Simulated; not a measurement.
# Ga4Nb2, PBE +U: a self-consistent calculation at fixed positions

Program: an electronic-structure code (development build), plane waves with its own PAW datasets. The cell is a known structure type with other elements put in, at an estimated volume. It was generated, and needn't be a real material.

## Input

Lengths are in Å, energies in eV and positions fractional. Keys for the starting density, mixing and convergence are left out.

```yaml
crystal:
  lattice:
    - [0.0, 6.51989165, 0.0]
    - [-1.88213433, 3.25994583, 4.03262083]
    - [1.88213433, 3.25994583, 4.03262083]
  atoms:
    - { symbol: Ga, position: [0.08335, 0.25005, 0.24995] }
    - { symbol: Ga, position: [0.58335, 0.75005, 0.74995] }
    - { symbol: Ga, position: [0.41665, 0.25005, 0.24995] }
    - { symbol: Ga, position: [0.91665, 0.75005, 0.74995] }
    - { symbol: Nb, position: [0.0, 0.0, 0.0], spin: 1, spin_axis: [0.34118, 0.59095, 0.73101] }
    - { symbol: Nb, position: [0.5, 0.5, 0.5], spin: -1, spin_axis: [0.34118, 0.59095, 0.73101] }
kpoints:
  mp_grid: { grid: [4, 5, 5], shift: [0.5, 0.0, 0.0] }
magnetization:
  noncollinear: true
  spin_orbit: false
scf:
  occupations: { method: gaussian, width: 0.0107 }
hamiltonian:
  pseudopotentials: { kind: paw }
  xc: pbe
  hubbard:
    projectors: all-electron-ortho-atomic
    sites: [{ species: Nb, l: d, u_eff: 1.87 }]
basis:
  ecutwfc: 420
```

## Result

- Free energy: -24229.7390 eV per cell, -4038.2898 eV per atom (its zero depends on the PAW datasets)
- Energy extrapolated to zero smearing: -24229.7390 eV per cell
- Valence electrons: 78
- k-points at the start of the run: 50
- Spin: spinor wavefunctions
- Total spin moment of the cell: about (0.0, 0.0, 0.0) μB

Electrons near each atom are the smooth valence density's integral over a sphere (radii in Å: Ga 1.40, Nb 1.40). The spheres may overlap, only waves up to 11 Å⁻¹ are summed, and the values aren't ionic charges. The spin moments are the program's own, under a smooth weight round each atom that overlaps its neighbours', so an atom can show some of a neighbour's spin and they needn't add up to the total.

| Atom | Electrons | Spin moment (x, y, z), μB |
|---|---|---|
| Ga 1 | 12.90 | 0.00, 0.00, 0.00 |
| Ga 2 | 12.90 | 0.00, 0.00, 0.00 |
| Ga 3 | 12.90 | 0.00, 0.00, 0.00 |
| Ga 4 | 12.90 | 0.00, 0.00, 0.00 |
| Nb 5 | 11.15 | 0.27, 0.47, 0.59 |
| Nb 6 | 11.15 | -0.27, -0.47, -0.59 |

Eigenvalues of the Hubbard occupation matrices (spin and orbital together):

- Nb 5 4d: 0.16 0.24 0.31 0.34 0.41 0.44 0.49 0.51 0.61 0.75
- Nb 6 4d: 0.16 0.24 0.31 0.34 0.41 0.44 0.49 0.51 0.61 0.75

Long-wave Fourier components of the smooth valence density, as its integral over the cell times exp(-iG·r), in electrons:

| h k l | d, Å | Re | Im |
|---|---|---|---|
| 0 1 1 | 4.033 | -24.1 | 0.00 |
| 1 1 0 | 3.260 | -4.36 | 0.01 |
| 1 0 1 | 3.260 | -4.36 | -0.01 |
| 2 1 1 | 3.260 | -4.37 | 0.00 |
| 1 2 1 | 2.535 | 27.3 | -0.01 |
| 1 1 2 | 2.535 | 27.3 | 0.01 |
| 1 0 -1 | 2.535 | 27.3 | -0.01 |
| 1 -1 0 | 2.535 | 27.3 | 0.01 |
| 2 2 2 | 2.535 | 27.3 | 0.00 |
| 2 0 0 | 2.535 | 27.2 | 0.00 |
| 0 2 2 | 2.016 | 35.4 | 0.00 |
| 0 1 -1 | 1.882 | 32.8 | -0.02 |
| 3 2 1 | 1.882 | 32.7 | -0.01 |
| 3 1 2 | 1.882 | 32.7 | 0.01 |

This state isn't known to be the ground state.
